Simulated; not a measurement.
# KO6MoBa2, PBE +U: a self-consistent calculation at fixed positions

Program: an electronic-structure code (development build), plane waves with its own PAW datasets. The cell is a known structure type with other elements put in, at an estimated volume. It was generated, and needn't be a real material.

## Input

Lengths are in Å, energies in eV and positions fractional. Keys for the starting density, mixing and convergence are left out.

```yaml
crystal:
  lattice:
    - [0.0, 4.296625, 4.296625]
    - [4.296625, 0.0, 4.296625]
    - [4.296625, 4.296625, 0.0]
  atoms:
    - { symbol: K, position: [0.0, 0.0, 0.0] }
    - { symbol: O, position: [0.7357, 0.2643, 0.2643] }
    - { symbol: O, position: [0.2643, 0.7357, 0.2643] }
    - { symbol: O, position: [0.2643, 0.7357, 0.7357] }
    - { symbol: O, position: [0.7357, 0.2643, 0.7357] }
    - { symbol: O, position: [0.2643, 0.2643, 0.7357] }
    - { symbol: O, position: [0.7357, 0.7357, 0.2643] }
    - { symbol: Mo, position: [0.5, 0.5, 0.5] }
    - { symbol: Ba, position: [0.25, 0.25, 0.25] }
    - { symbol: Ba, position: [0.75, 0.75, 0.75] }
kpoints:
  mp_grid: { grid: [4, 4, 4], shift: [0.0, 0.0, 0.0] }
magnetization:
  spin_polarized: false
scf:
  occupations: { method: cold, width: 0.106 }
  lower_state_search: "off"
hamiltonian:
  pseudopotentials: { kind: paw }
  xc: pbe
  hubbard:
    projectors: all-electron-ortho-atomic
    sites: [{ species: Mo, l: d, u: 3.92, j: 0.92 }]
basis:
  ecutwfc: 420
```

## Result

- Free energy: -21798.5918 eV per cell, -2179.8592 eV per atom (its zero depends on the PAW datasets)
- Energy extrapolated to zero smearing: -21798.5937 eV per cell
- Valence electrons: 79
- k-points at the start of the run: 8
- Spin: not polarised

Electrons near each atom are the smooth valence density's integral over a sphere (radii in Å: K 1.40, O 0.95, Mo 1.40, Ba 1.40). The spheres may overlap, only waves up to 11 Å⁻¹ are summed, and the values aren't ionic charges.

| Atom | Electrons |
|---|---|
| K 1 | 8.36 |
| O 2 | 5.59 |
| O 3 | 5.59 |
| O 4 | 5.59 |
| O 5 | 5.59 |
| O 6 | 5.59 |
| O 7 | 5.59 |
| Mo 8 | 12.91 |
| Ba 9 | 7.31 |
| Ba 10 | 7.31 |

Eigenvalues of the Hubbard occupation matrices (for one spin):

- Mo 8 4d: 0.38 0.38 0.38 0.44 0.44

Long-wave Fourier components of the smooth valence density, as its integral over the cell times exp(-iG·r), in electrons:

| h k l | d, Å | Re | Im |
|---|---|---|---|
| 0 0 1 | 4.961 | -6.51 | 0.00 |
| 0 1 0 | 4.961 | -6.51 | 0.00 |
| 1 0 0 | 4.961 | -6.51 | 0.00 |
| 1 1 1 | 4.961 | -6.51 | 0.00 |
| 0 1 1 | 4.297 | 16.1 | 0.00 |
| 1 0 1 | 4.297 | 16.1 | 0.00 |
| 1 1 0 | 4.297 | 16.1 | 0.00 |
| 1 2 1 | 3.038 | 10.9 | 0.00 |
| 2 1 1 | 3.038 | 10.9 | 0.00 |
| 0 1 -1 | 3.038 | 10.9 | 0.00 |
| 1 0 -1 | 3.038 | 10.9 | 0.00 |
| 1 1 2 | 3.038 | 10.9 | 0.00 |
| 1 -1 0 | 3.038 | 10.9 | 0.00 |
| 0 1 2 | 2.591 | -1.19 | 0.00 |

This state isn't known to be the ground state.
